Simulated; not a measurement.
# Ga8Mn8Pt8, r2SCAN: a self-consistent calculation at fixed positions

Program: an electronic-structure code (development build), plane waves with its own PAW datasets. The cell is a crystal's, with a point defect. It was generated, and needn't be a real material.

## Input

Lengths are in Å, energies in eV and positions fractional. Keys for the starting density, mixing and convergence are left out.

```yaml
crystal:
  lattice:
    - [2.078721, 3.948625, -5.762141]
    - [-4.177872, 7.538524, -0.249063]
    - [4.329155, -0.097918, 5.76296]
  atoms:
    - { symbol: Ga, position: [0.295815, 0.196313, 0.039562] }
    - { symbol: Ga, position: [0.285761, 0.694935, 0.041453] }
    - { symbol: Ga, position: [0.791183, 0.441849, 0.539764] }
    - { symbol: Ga, position: [0.785387, 0.937935, 0.537516] }
    - { symbol: Ga, position: [0.219732, 0.06128, 0.46052] }
    - { symbol: Mn, position: [0.201361, 0.557932, 0.457109] }
    - { symbol: Ga, position: [0.706154, 0.317759, 0.950868] }
    - { symbol: Ga, position: [0.698161, 0.820102, 0.944457] }
    - { symbol: Pt, position: [0.045865, 0.311792, 0.286324] }
    - { symbol: Pt, position: [0.048845, 0.81811, 0.301978] }
    - { symbol: Pt, position: [0.537963, 0.066787, 0.787352] }
    - { symbol: Pt, position: [0.531804, 0.556977, 0.792253] }
    - { symbol: Pt, position: [0.465079, 0.435264, 0.212221] }
    - { symbol: Pt, position: [0.459716, 0.941696, 0.214253] }
    - { symbol: Pt, position: [0.953326, 0.199175, 0.714491] }
    - { symbol: Pt, position: [0.961371, 0.693761, 0.712841] }
    - { symbol: Mn, position: [0.001842, 0.997418, 0.008376] }
    - { symbol: Mn, position: [0.002301, 0.49899, 0.003788] }
    - { symbol: Mn, position: [0.497913, 0.247448, 0.495945] }
    - { symbol: Mn, position: [0.503912, 0.753257, 0.506024] }
    - { symbol: Mn, position: [0.254132, 0.37562, 0.759391] }
    - { symbol: Ga, position: [0.249182, 0.872723, 0.7508] }
    - { symbol: Mn, position: [0.75344, 0.123485, 0.251571] }
    - { symbol: Mn, position: [0.746488, 0.635132, 0.250054] }
kpoints:
  mp_grid: { grid: [3, 3, 3], shift: [0.5, 0.5, 0.0] }
magnetization:
  spin_polarized: false
scf:
  occupations: { method: methfessel_paxton, width: 0.2061 }
  lower_state_search: "off"
hamiltonian:
  pseudopotentials: { kind: paw }
  xc: r2scan
basis:
  ecutwfc: 500
```

## Result

- Free energy: -161843.0987 eV per cell, -6743.4624 eV per atom (its zero depends on the PAW datasets)
- Energy extrapolated to zero smearing: -161843.0858 eV per cell
- Valence electrons: 368
- k-points at the start of the run: 14
- Spin: not polarised

Electrons near each atom are the smooth valence density's integral over a sphere (radii in Å: Ga 1.40, Mn 1.40, Pt 1.40). The spheres may overlap, only waves up to 11 Å⁻¹ are summed, and the values aren't ionic charges.

| Atom | Electrons |
|---|---|
| Ga 1 | 12.33 |
| Ga 2 | 12.32 |
| Ga 3 | 12.32 |
| Ga 4 | 12.34 |
| Ga 5 | 12.38 |
| Mn 6 | 14.56 |
| Ga 7 | 12.40 |
| Ga 8 | 12.25 |
| Pt 9 | 17.08 |
| Pt 10 | 17.07 |
| Pt 11 | 17.17 |
| Pt 12 | 17.10 |
| Pt 13 | 17.10 |
| Pt 14 | 17.14 |
| Pt 15 | 17.10 |
| Pt 16 | 17.13 |
| Mn 17 | 14.22 |
| Mn 18 | 14.20 |
| Mn 19 | 14.25 |
| Mn 20 | 14.23 |
| Mn 21 | 14.24 |
| Ga 22 | 11.94 |
| Mn 23 | 14.20 |
| Mn 24 | 14.21 |

Long-wave Fourier components of the smooth valence density, as the integral over the cell of the density times exp(-iG·r), in electrons:

| h k l | d, Å | Re | Im |
|---|---|---|---|
| 0 1 0 | 7.900 | -2.32 | -1.80 |
| 0 0 1 | 6.252 | -2.41 | -1.75 |
| 1 0 0 | 6.242 | -2.17 | -1.72 |
| 1 1 -1 | 5.860 | 3.76 | -1.12 |
| 1 0 -1 | 5.693 | 3.81 | 1.82 |
| 1 1 0 | 5.616 | -2.69 | 5.52 |
| 0 1 -1 | 5.436 | -1.44 | 0.24 |
| 0 1 1 | 4.500 | 0.35 | -5.55 |
| 1 -1 0 | 4.399 | -1.39 | 1.73 |
| 1 2 -1 | 4.102 | 1.71 | 10.2 |
| 0 2 0 | 3.950 | -0.56 | 3.54 |
| 1 -1 -1 | 3.934 | 3.25 | 0.97 |
| 1 2 0 | 3.786 | -2.08 | 0.49 |
| 1 0 1 | 3.736 | 0.43 | -1.73 |

This state isn't known to be the ground state. Spin polarisation was switched off, and a magnetic state may lie much lower.
